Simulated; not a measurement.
# CdBr2, PBE: a self-consistent calculation at fixed positions

Program: an electronic-structure code (development build), plane waves with its own PAW datasets. The cell is a known structure type with other elements put in, then strained and with its atoms displaced. It was generated, and needn't be a real material.

## Input

Lengths are in Å, energies in eV and positions fractional. Keys for the starting density, mixing and convergence are left out.

```yaml
crystal:
  lattice:
    - [4.081505, 0.081127, -0.072798]
    - [-1.970494, 3.570931, -0.008647]
    - [-0.162783, -2.490502, 6.903035]
  atoms:
    - { symbol: Cd, position: [0.062378, 0.969611, 0.970638] }
    - { symbol: Br, position: [0.216467, 0.50118, 0.734033] }
    - { symbol: Br, position: [0.652359, 0.449486, 0.278464] }
kpoints:
  mp_grid: { grid: [5, 5, 3], shift: [0.5, 0.5, 0.0] }
magnetization:
  spin_polarized: false
scf:
  occupations: { method: fermi_dirac }
  lower_state_search: "off"
hamiltonian:
  pseudopotentials: { kind: paw }
  xc: pbe
basis:
  ecutwfc: 420
```

## Result

- Free energy: -13822.8225 eV per cell, -4607.6075 eV per atom (its zero depends on the PAW datasets)
- Energy extrapolated to zero smearing: -13822.8225 eV per cell
- Valence electrons: 34
- k-points at the start of the run: 38
- Spin: not polarised

Electrons near each atom are the smooth valence density's integral over a sphere (radii in Å: Cd 1.40, Br 1.40). The spheres may overlap, only waves up to 11 Å⁻¹ are summed, and the values aren't ionic charges.

| Atom | Electrons |
|---|---|
| Cd 1 | 18.52 |
| Br 2 | 6.04 |
| Br 3 | 5.98 |

Long-wave Fourier components of the smooth valence density, as its integral over the cell times exp(-iG·r), in electrons:

| h k l | d, Å | Re | Im |
|---|---|---|---|
| 0 0 1 | 6.868 | 16.2 | 3.28 |
| 0 1 -1 | 3.569 | 17.0 | 0.52 |
| 1 0 0 | 3.531 | 12.2 | -6.23 |
| 1 -1 0 | 3.454 | 12.4 | -7.94 |
| 1 0 -1 | 3.453 | 6.13 | -11.0 |
| 0 0 2 | 3.434 | 6.65 | 5.82 |
| 0 1 0 | 3.381 | 7.39 | 1.68 |
| 1 -1 1 | 3.290 | 6.62 | -6.99 |
| 0 1 -2 | 2.989 | 18.2 | -1.21 |
| 1 -1 -1 | 2.915 | 14.5 | -7.63 |
| 1 0 1 | 2.900 | 17.8 | -0.77 |
| 1 0 -2 | 2.774 | 11.0 | -7.77 |
| 0 1 1 | 2.684 | 11.3 | 4.52 |
| 1 -1 2 | 2.641 | 12.9 | -2.44 |

This state isn't known to be the ground state.
